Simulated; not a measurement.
# Se4BeNb2, PBE: a self-consistent calculation at fixed positions

Program: an electronic-structure code (development build), plane waves with its own PAW datasets. The cell is a known structure type with other elements put in, then strained and with its atoms displaced. It was generated, and needn't be a real material.

## Input

Lengths are in Å, energies in eV and positions fractional. Keys for the starting density, mixing and convergence are left out.

```yaml
crystal:
  lattice:
    - [-0.000332, 3.423839, 0.000821]
    - [3.909207, -1.711002, 5.404296]
    - [2.990754, -0.001586, -5.404607]
  atoms:
    - { symbol: Se, position: [0.637548, 0.275847, 0.976024] }
    - { symbol: Se, position: [0.363022, 0.729878, 0.022926] }
    - { symbol: Be, position: [0.953532, 0.966536, 0.957156] }
    - { symbol: Se, position: [0.865762, 0.806478, 0.53857] }
    - { symbol: Se, position: [0.034471, 0.198505, 0.452747] }
    - { symbol: Nb, position: [0.210501, 0.552417, 0.365909] }
    - { symbol: Nb, position: [0.796491, 0.519206, 0.697448] }
kpoints:
  mp_grid: { grid: [6, 3, 3], shift: [0.0, 0.0, 0.5] }
magnetization:
  spin_polarized: false
scf:
  occupations: { method: fermi_dirac }
  lower_state_search: "off"
hamiltonian:
  pseudopotentials: { kind: paw }
  xc: pbe
basis:
  ecutwfc: 420
```

## Result

- Free energy: -31076.3153 eV per cell, -4439.4736 eV per atom (its zero depends on the PAW datasets)
- Energy extrapolated to zero smearing: -31076.2759 eV per cell
- Valence electrons: 92
- k-points at the start of the run: 28
- Spin: not polarised

Electrons near each atom are the smooth valence density's integral over a sphere (radii in Å: Se 1.40, Be 1.31, Nb 1.40). The spheres may overlap, only waves up to 11 Å⁻¹ are summed, and the values aren't ionic charges.

| Atom | Electrons |
|---|---|
| Se 1 | 15.00 |
| Se 2 | 15.24 |
| Be 3 | 1.64 |
| Se 4 | 15.62 |
| Se 5 | 15.13 |
| Nb 6 | 11.81 |
| Nb 7 | 11.72 |

Long-wave Fourier components of the smooth valence density, as its integral over the cell times exp(-iG·r), in electrons:

| h k l | d, Å | Re | Im |
|---|---|---|---|
| 0 1 0 | 6.037 | -14.3 | 4.96 |
| 0 0 1 | 5.591 | -8.46 | 1.85 |
| 0 1 -1 | 5.405 | -0.06 | -0.05 |
| 0 1 1 | 3.438 | -4.36 | -3.69 |
| 0 2 -1 | 3.309 | -3.84 | 0.95 |
| 1 0 0 | 3.294 | 8.51 | 6.24 |
| 1 -1 0 | 3.294 | -3.41 | 4.36 |
| 0 1 -2 | 3.086 | -5.52 | 1.81 |
| 0 2 0 | 3.019 | -25.6 | -4.41 |
| 1 0 -1 | 2.995 | -16.4 | -2.58 |
| 1 -1 1 | 2.993 | -9.37 | -4.25 |
| 0 0 2 | 2.795 | 32.4 | 3.69 |
| 1 -1 -1 | 2.704 | -39.4 | -8.64 |
| 1 0 1 | 2.704 | -45.0 | -3.72 |

This state isn't known to be the ground state.
